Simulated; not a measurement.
# K2Nb2C6, r2SCAN: a self-consistent calculation at fixed positions

Program: an electronic-structure code (development build), plane waves with its own PAW datasets. The cell is a known structure type with other elements put in, at an estimated volume. It was generated, and needn't be a real material.

## Input

Lengths are in Å, energies in eV and positions fractional. Keys for the starting density, mixing and convergence are left out.

```yaml
crystal:
  lattice:
    - [2.840408, 4.919726, 0.0]
    - [-2.840408, 4.919726, 0.0]
    - [0.0, -3.279817, 5.540974]
  atoms:
    - { symbol: K, position: [0.357, 0.357, 0.071] }
    - { symbol: K, position: [0.643, 0.643, 0.929] }
    - { symbol: Nb, position: [0.1494, 0.1494, 0.4482] }
    - { symbol: Nb, position: [0.8506, 0.8506, 0.5518] }
    - { symbol: C, position: [0.545, 0.981, 0.717] }
    - { symbol: C, position: [0.191, 0.545, 0.717] }
    - { symbol: C, position: [0.981, 0.191, 0.717] }
    - { symbol: C, position: [0.455, 0.019, 0.283] }
    - { symbol: C, position: [0.809, 0.455, 0.283] }
    - { symbol: C, position: [0.019, 0.809, 0.283] }
kpoints:
  mp_grid: { grid: [4, 4, 3], shift: [0.0, 0.0, 0.0] }
magnetization:
  spin_polarized: false
scf:
  occupations: { method: fermi_dirac, width: 0.0223 }
  lower_state_search: "off"
hamiltonian:
  pseudopotentials: { kind: paw }
  xc: r2scan
basis:
  ecutwfc: 500
```

## Result

- Free energy: -13702.1143 eV per cell, -1370.2114 eV per atom (its zero depends on the PAW datasets)
- Energy extrapolated to zero smearing: -13702.1108 eV per cell
- Valence electrons: 68
- k-points at the start of the run: 26
- Spin: not polarised

Electrons near each atom are the smooth valence density's integral over a sphere (radii in Å: K 1.40, Nb 1.40, C 1.06). The spheres may overlap, only waves up to 11 Å⁻¹ are summed, and the values aren't ionic charges.

| Atom | Electrons |
|---|---|
| K 1 | 8.09 |
| K 2 | 8.09 |
| Nb 3 | 11.86 |
| Nb 4 | 11.86 |
| C 5 | 3.50 |
| C 6 | 3.50 |
| C 7 | 3.50 |
| C 8 | 3.50 |
| C 9 | 3.50 |
| C 10 | 3.50 |

Long-wave Fourier components of the smooth valence density, as its integral over the cell times exp(-iG·r), in electrons:

| h k l | d, Å | Re | Im |
|---|---|---|---|
| 0 0 1 | 5.541 | -10.7 | 0.00 |
| 0 1 0 | 4.718 | 5.43 | 0.00 |
| 1 1 -1 | 4.718 | 5.43 | 0.00 |
| 1 0 0 | 4.718 | 5.43 | 0.00 |
| 0 1 -1 | 4.234 | -12.1 | 0.00 |
| 1 1 0 | 4.234 | -12.1 | 0.00 |
| 1 0 -1 | 4.234 | -12.1 | 0.00 |
| 0 1 1 | 3.175 | -19.0 | 0.00 |
| 1 0 1 | 3.175 | -19.0 | 0.00 |
| 1 1 -2 | 3.175 | -19.0 | 0.00 |
| 1 2 -1 | 2.840 | 16.8 | 0.00 |
| 1 -1 0 | 2.840 | 16.8 | 0.00 |
| 2 1 -1 | 2.840 | 16.8 | 0.00 |
| 0 0 2 | 2.771 | 4.27 | 0.00 |

This state isn't known to be the ground state.
